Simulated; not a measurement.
# Pr4W2F10, r2SCAN: a self-consistent calculation at fixed positions

Program: an electronic-structure code (development build), plane waves with its own PAW datasets. The cell is a known structure type with other elements put in, at an estimated volume. It was generated, and needn't be a real material.

## Input

Lengths are in Å, energies in eV and positions fractional. Keys for the starting density, mixing and convergence are left out.

```yaml
crystal:
  lattice:
    - [4.155708, 0.0, 0.0]
    - [2.077854, -7.690047, 0.0]
    - [0.0, 0.0, -8.426089]
  atoms:
    - { symbol: Pr, position: [0.79501, 0.40998, 0.75] }
    - { symbol: Pr, position: [0.20499, 0.59002, 0.25] }
    - { symbol: Pr, position: [0.0, 0.0, 0.0] }
    - { symbol: Pr, position: [0.0, 0.0, 0.5] }
    - { symbol: W, position: [0.44456, 0.11088, 0.75] }
    - { symbol: W, position: [0.55544, 0.88912, 0.25] }
    - { symbol: F, position: [0.18568, 0.62864, 0.89143] }
    - { symbol: F, position: [0.81432, 0.37136, 0.39143] }
    - { symbol: F, position: [0.81432, 0.37136, 0.10857] }
    - { symbol: F, position: [0.18568, 0.62864, 0.60857] }
    - { symbol: F, position: [0.34375, 0.3125, 0.98334] }
    - { symbol: F, position: [0.65625, 0.6875, 0.48334] }
    - { symbol: F, position: [0.65625, 0.6875, 0.01666] }
    - { symbol: F, position: [0.34375, 0.3125, 0.51666] }
    - { symbol: F, position: [0.6043, 0.7914, 0.75] }
    - { symbol: F, position: [0.3957, 0.2086, 0.25] }
kpoints:
  mp_grid: { grid: [5, 3, 2], shift: [0.5, 0.0, 0.5] }
magnetization:
  spin_polarized: false
scf:
  occupations: { method: fermi_dirac }
  lower_state_search: standard
hamiltonian:
  pseudopotentials: { kind: paw }
  xc: r2scan
basis:
  ecutwfc: 500
```

## Result

- Free energy: -56680.5671 eV per cell, -3542.5354 eV per atom (its zero depends on the PAW datasets)
- Energy extrapolated to zero smearing: -56680.0130 eV per cell
- Valence electrons: 150
- k-points at the start of the run: 8
- Spin: not polarised

Electrons near each atom are the smooth valence density's integral over a sphere (radii in Å: Pr 1.40, W 1.40, F 0.96). The spheres may overlap, only waves up to 11 Å⁻¹ are summed, and the values aren't ionic charges.

| Atom | Electrons |
|---|---|
| Pr 1 | 10.08 |
| Pr 2 | 10.08 |
| Pr 3 | 10.32 |
| Pr 4 | 10.32 |
| W 5 | 12.18 |
| W 6 | 12.18 |
| F 7 | 6.65 |
| F 8 | 6.65 |
| F 9 | 6.65 |
| F 10 | 6.65 |
| F 11 | 6.61 |
| F 12 | 6.61 |
| F 13 | 6.61 |
| F 14 | 6.61 |
| F 15 | 6.59 |
| F 16 | 6.59 |

Long-wave Fourier components of the smooth valence density, as its integral over the cell times exp(-iG·r), in electrons:

| h k l | d, Å | Re | Im |
|---|---|---|---|
| 0 1 0 | 7.690 | -3.14 | 0.00 |
| 0 1 1 | 5.680 | 2.61 | 0.00 |
| 0 1 -1 | 5.680 | -2.61 | 0.00 |
| 0 0 2 | 4.213 | -2.44 | 0.00 |
| 1 0 0 | 4.012 | -11.6 | 0.00 |
| 1 1 0 | 4.012 | -11.6 | 0.00 |
| 0 2 0 | 3.845 | -4.80 | 0.00 |
| 0 1 2 | 3.695 | -3.40 | 0.00 |
| 0 1 -2 | 3.695 | -3.40 | 0.00 |
| 1 0 1 | 3.622 | 1.46 | 0.00 |
| 1 0 -1 | 3.622 | -1.46 | 0.00 |
| 1 1 1 | 3.622 | -1.46 | 0.00 |
| 1 1 -1 | 3.622 | 1.46 | 0.00 |
| 0 2 1 | 3.498 | 12.7 | 0.00 |

This state isn't known to be the ground state.
